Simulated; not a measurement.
# Fe4C4O12, a composed functional: a self-consistent calculation at fixed positions

Program: an electronic-structure code (development build), plane waves with its own PAW datasets. The cell is disordered. It was generated, and needn't be a real material.

## Input

Lengths are in Å, energies in eV and positions fractional. Keys for the starting density, mixing and convergence are left out.

```yaml
crystal:
  lattice:
    - [5.75359, 1.208812, -0.391567]
    - [0.046143, 5.216554, -0.079862]
    - [-0.302481, -0.126038, 6.788973]
  atoms:
    - { symbol: Fe, position: [0.606215, 0.023284, 0.983249] }
    - { symbol: Fe, position: [0.026782, 0.578529, 0.130775] }
    - { symbol: Fe, position: [0.376842, 0.602245, 0.884603] }
    - { symbol: Fe, position: [0.368653, 0.529925, 0.466338] }
    - { symbol: C, position: [0.18153, 0.165484, 0.961341] }
    - { symbol: C, position: [0.692735, 0.426699, 0.231079] }
    - { symbol: C, position: [0.321378, 0.203565, 0.704219] }
    - { symbol: C, position: [0.736869, 0.676691, 0.469057] }
    - { symbol: O, position: [0.439286, 0.815002, 0.22146] }
    - { symbol: O, position: [0.394173, 0.997455, 0.464654] }
    - { symbol: O, position: [0.099362, 0.955246, 0.731496] }
    - { symbol: O, position: [0.807123, 0.178086, 0.750207] }
    - { symbol: O, position: [0.809052, 0.936471, 0.297904] }
    - { symbol: O, position: [0.721643, 0.211223, 0.476701] }
    - { symbol: O, position: [0.089779, 0.931856, 0.455546] }
    - { symbol: O, position: [0.349158, 0.189983, 0.226445] }
    - { symbol: O, position: [0.063618, 0.29182, 0.40326] }
    - { symbol: O, position: [0.776502, 0.526652, 0.84201] }
    - { symbol: O, position: [0.947822, 0.149237, 0.142473] }
    - { symbol: O, position: [0.03586, 0.506326, 0.698057] }
kpoints:
  mp_grid: { grid: [3, 4, 3], shift: [0.5, 0.5, 0.5] }
magnetization:
  spin_polarized: false
scf:
  occupations: { method: fermi_dirac, width: 0.1238 }
  lower_state_search: "off"
hamiltonian:
  pseudopotentials: { kind: paw }
  xc: { exchange: r2scan, correlation: pbe }
basis:
  ecutwfc: 500
```

## Result

- Free energy: -25691.8642 eV per cell, -1284.5932 eV per atom (its zero depends on the PAW datasets)
- Energy extrapolated to zero smearing: -25691.3343 eV per cell
- Valence electrons: 152
- k-points at the start of the run: 18
- Spin: not polarised

Electrons near each atom are the smooth valence density's integral over a sphere (radii in Å: Fe 1.40, C 1.06, O 0.95). The spheres may overlap, only waves up to 11 Å⁻¹ are summed, and the values aren't ionic charges.

| Atom | Electrons |
|---|---|
| Fe 1 | 15.00 |
| Fe 2 | 14.99 |
| Fe 3 | 14.97 |
| Fe 4 | 15.01 |
| C 5 | 3.14 |
| C 6 | 3.10 |
| C 7 | 3.14 |
| C 8 | 2.97 |
| O 9 | 5.40 |
| O 10 | 5.34 |
| O 11 | 5.34 |
| O 12 | 5.28 |
| O 13 | 5.39 |
| O 14 | 5.32 |
| O 15 | 5.30 |
| O 16 | 5.37 |
| O 17 | 5.31 |
| O 18 | 5.34 |
| O 19 | 5.40 |
| O 20 | 5.31 |

Long-wave Fourier components of the smooth valence density, as its integral over the cell times exp(-iG·r), in electrons:

| h k l | d, Å | Re | Im |
|---|---|---|---|
| 0 0 1 | 6.753 | 3.94 | -8.89 |
| 1 0 0 | 5.721 | -2.69 | -10.1 |
| 0 1 0 | 5.095 | -5.99 | -1.47 |
| 1 0 -1 | 4.620 | -2.89 | 13.9 |
| 1 1 0 | 4.283 | 4.09 | 9.67 |
| 1 0 1 | 4.148 | -0.83 | 5.00 |
| 0 1 -1 | 4.087 | 1.47 | 10.4 |
| 0 1 1 | 4.048 | 2.21 | 0.67 |
| 1 1 -1 | 3.774 | -18.2 | -8.84 |
| 1 1 1 | 3.478 | -11.7 | 18.9 |
| 1 -1 0 | 3.458 | -13.9 | 20.5 |
| 0 0 2 | 3.376 | 9.09 | 13.0 |
| 1 -1 -1 | 3.154 | -16.9 | 3.11 |
| 1 0 -2 | 3.057 | -22.1 | 19.3 |

This state isn't known to be the ground state.
